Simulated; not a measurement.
# As4Ag2Nd2I2N2H8, PBE: a self-consistent calculation at fixed positions

Program: an electronic-structure code (development build), plane waves with its own PAW datasets. The cell is a stack of two films. It was generated, and needn't be a real material.

## Input

Lengths are in Å, energies in eV and positions fractional. Keys for the starting density, mixing and convergence are left out.

```yaml
crystal:
  lattice:
    - [4.621388, -0.143617, -0.195941]
    - [0.119106, -3.844855, -0.003607]
    - [-0.640876, 0.014227, 16.024112]
  atoms:
    - { symbol: As, position: [0.41469, 0.065787, 0.049029] }
    - { symbol: As, position: [0.924108, 0.576394, 0.411908] }
    - { symbol: Ag, position: [0.436439, 0.578906, 0.518266] }
    - { symbol: Ag, position: [0.927804, 0.088273, 0.516809] }
    - { symbol: Nd, position: [0.419522, 0.070827, 0.361557] }
    - { symbol: Nd, position: [0.935803, 0.583458, 0.105573] }
    - { symbol: As, position: [0.444757, 0.567618, 0.226469] }
    - { symbol: As, position: [0.917816, 0.077412, 0.23625] }
    - { symbol: I, position: [0.425274, 0.131555, 0.896816] }
    - { symbol: I, position: [0.913206, 0.107061, 0.686559] }
    - { symbol: "N", position: [0.41804, 0.617123, 0.6886] }
    - { symbol: "N", position: [0.926082, 0.598243, 0.894522] }
    - { symbol: H, position: [0.419281, 0.757723, 0.750294] }
    - { symbol: H, position: [0.771397, 0.772909, 0.892426] }
    - { symbol: H, position: [0.409313, 0.765359, 0.625568] }
    - { symbol: H, position: [0.060918, 0.774156, 0.8923] }
    - { symbol: H, position: [0.937493, 0.46328, 0.833388] }
    - { symbol: H, position: [0.282001, 0.448577, 0.693623] }
    - { symbol: H, position: [0.916957, 0.46617, 0.952771] }
    - { symbol: H, position: [0.571846, 0.452184, 0.689038] }
kpoints:
  mp_grid: { grid: [4, 5, 2], shift: [0.0, 0.5, 0.0] }
magnetization:
  spin_polarized: false
scf:
  occupations: { method: fermi_dirac }
  lower_state_search: "off"
hamiltonian:
  pseudopotentials: { kind: paw }
  xc: pbe
basis:
  ecutwfc: 420
```

## Result

- Free energy: -65186.8329 eV per cell, -3259.3416 eV per atom (its zero depends on the PAW datasets)
- Energy extrapolated to zero smearing: -65186.2714 eV per cell
- Valence electrons: 178
- k-points at the start of the run: 22
- Spin: not polarised

Electrons near each atom are the smooth valence density's integral over a sphere (radii in Å: As 1.40, Ag 1.40, Nd 1.40, I 1.40, N 1.02, H 0.66). The spheres may overlap, only waves up to 11 Å⁻¹ are summed, and the values aren't ionic charges.

| Atom | Electrons |
|---|---|
| As 1 | 14.10 |
| As 2 | 14.13 |
| Ag 3 | 18.10 |
| Ag 4 | 18.19 |
| Nd 5 | 11.61 |
| Nd 6 | 11.63 |
| As 7 | 14.02 |
| As 8 | 14.05 |
| I 9 | 15.35 |
| I 10 | 15.30 |
| N 11 | 5.71 |
| N 12 | 5.74 |
| H 13 | 0.77 |
| H 14 | 1.15 |
| H 15 | 0.76 |
| H 16 | 1.12 |
| H 17 | 0.78 |
| H 18 | 1.15 |
| H 19 | 0.86 |
| H 20 | 1.22 |

Long-wave Fourier components of the smooth valence density, as its integral over the cell times exp(-iG·r), in electrons:

| h k l | d, Å | Re | Im |
|---|---|---|---|
| 0 0 1 | 15.983 | -19.9 | -17.4 |
| 0 0 2 | 7.991 | 15.6 | -3.71 |
| 0 0 3 | 5.327 | -15.0 | 7.80 |
| 1 0 0 | 4.603 | -0.83 | 1.75 |
| 1 0 -1 | 4.523 | -14.9 | -10.4 |
| 1 0 1 | 4.330 | -14.4 | -8.93 |
| 1 0 -2 | 4.139 | -10.7 | 3.03 |
| 0 0 4 | 3.996 | 13.0 | 15.9 |
| 1 0 2 | 3.854 | -1.32 | -13.1 |
| 0 1 0 | 3.839 | 9.19 | -9.64 |
| 0 1 1 | 3.735 | 16.4 | 2.97 |
| 0 1 -1 | 3.731 | 1.36 | -13.2 |
| 1 0 -3 | 3.634 | -8.24 | 9.64 |
| 0 1 2 | 3.463 | 0.85 | 1.98 |

This state isn't known to be the ground state.
